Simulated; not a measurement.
# Yb4Pt6Si4, RPBE: a self-consistent calculation at fixed positions

Program: an electronic-structure code (development build), plane waves with its own PAW datasets. The cell is a known structure type with other elements put in, at an estimated volume. It was generated, and needn't be a real material.

## Input

Lengths are in Å, energies in eV and positions fractional. Keys for the starting density, mixing and convergence are left out.

```yaml
crystal:
  lattice:
    - [6.46437882, 0.0, 0.0]
    - [0.0, 8.83832353, 0.0]
    - [0.0, 0.0, 4.10580907]
  atoms:
    - { symbol: Yb, position: [0.391, 0.16984, 0.0] }
    - { symbol: Yb, position: [0.609, 0.83016, 0.0] }
    - { symbol: Yb, position: [0.891, 0.33016, 0.0] }
    - { symbol: Yb, position: [0.109, 0.66984, 0.0] }
    - { symbol: Pt, position: [0.19141, 0.41333, 0.5] }
    - { symbol: Pt, position: [0.80859, 0.58667, 0.5] }
    - { symbol: Pt, position: [0.69141, 0.08667, 0.5] }
    - { symbol: Pt, position: [0.30859, 0.91333, 0.5] }
    - { symbol: Pt, position: [0.0, 0.0, 0.0] }
    - { symbol: Pt, position: [0.5, 0.5, 0.0] }
    - { symbol: Si, position: [0.0753, 0.1501, 0.5] }
    - { symbol: Si, position: [0.9247, 0.8499, 0.5] }
    - { symbol: Si, position: [0.5753, 0.3499, 0.5] }
    - { symbol: Si, position: [0.4247, 0.6501, 0.5] }
kpoints:
  mp_grid: { grid: [3, 2, 5], shift: [0.0, 0.0, 0.0] }
magnetization:
  spin_polarized: false
scf:
  occupations: { method: fermi_dirac }
  lower_state_search: "off"
hamiltonian:
  pseudopotentials: { kind: paw }
  xc: rpbe
basis:
  ecutwfc: 420
```

## Result

- Free energy: -133018.5129 eV per cell, -9501.3223 eV per atom (its zero depends on the PAW datasets)
- Energy extrapolated to zero smearing: -133018.1876 eV per cell
- Valence electrons: 220
- k-points at the start of the run: 12
- Spin: not polarised

Electrons near each atom are the smooth valence density's integral over a sphere (radii in Å: Yb 1.40, Pt 1.40, Si 1.40). The spheres may overlap, only waves up to 11 Å⁻¹ are summed, and the values aren't ionic charges.

| Atom | Electrons |
|---|---|
| Yb 1 | 22.21 |
| Yb 2 | 22.21 |
| Yb 3 | 22.21 |
| Yb 4 | 22.21 |
| Pt 5 | 17.16 |
| Pt 6 | 17.16 |
| Pt 7 | 17.16 |
| Pt 8 | 17.16 |
| Pt 9 | 17.26 |
| Pt 10 | 17.26 |
| Si 11 | 3.85 |
| Si 12 | 3.85 |
| Si 13 | 3.85 |
| Si 14 | 3.85 |

Long-wave Fourier components of the smooth valence density, as its integral over the cell times exp(-iG·r), in electrons:

| h k l | d, Å | Re | Im |
|---|---|---|---|
| 1 1 0 | 5.218 | -13.9 | 0.00 |
| 1 -1 0 | 5.218 | -13.9 | 0.00 |
| 0 2 0 | 4.419 | 9.47 | 0.00 |
| 0 0 1 | 4.106 | 41.2 | 0.00 |
| 1 2 0 | 3.648 | 0.10 | 0.00 |
| 1 -2 0 | 3.648 | -0.10 | 0.00 |
| 2 0 0 | 3.232 | 5.57 | 0.00 |
| 1 1 1 | 3.227 | 9.26 | 0.00 |
| 1 1 -1 | 3.227 | 9.26 | 0.00 |
| 1 -1 1 | 3.227 | 9.26 | 0.00 |
| 1 -1 -1 | 3.227 | 9.26 | 0.00 |
| 2 1 0 | 3.036 | 38.5 | 0.00 |
| 2 -1 0 | 3.036 | -38.5 | 0.00 |
| 0 2 1 | 3.008 | -32.1 | 0.00 |

This state isn't known to be the ground state.
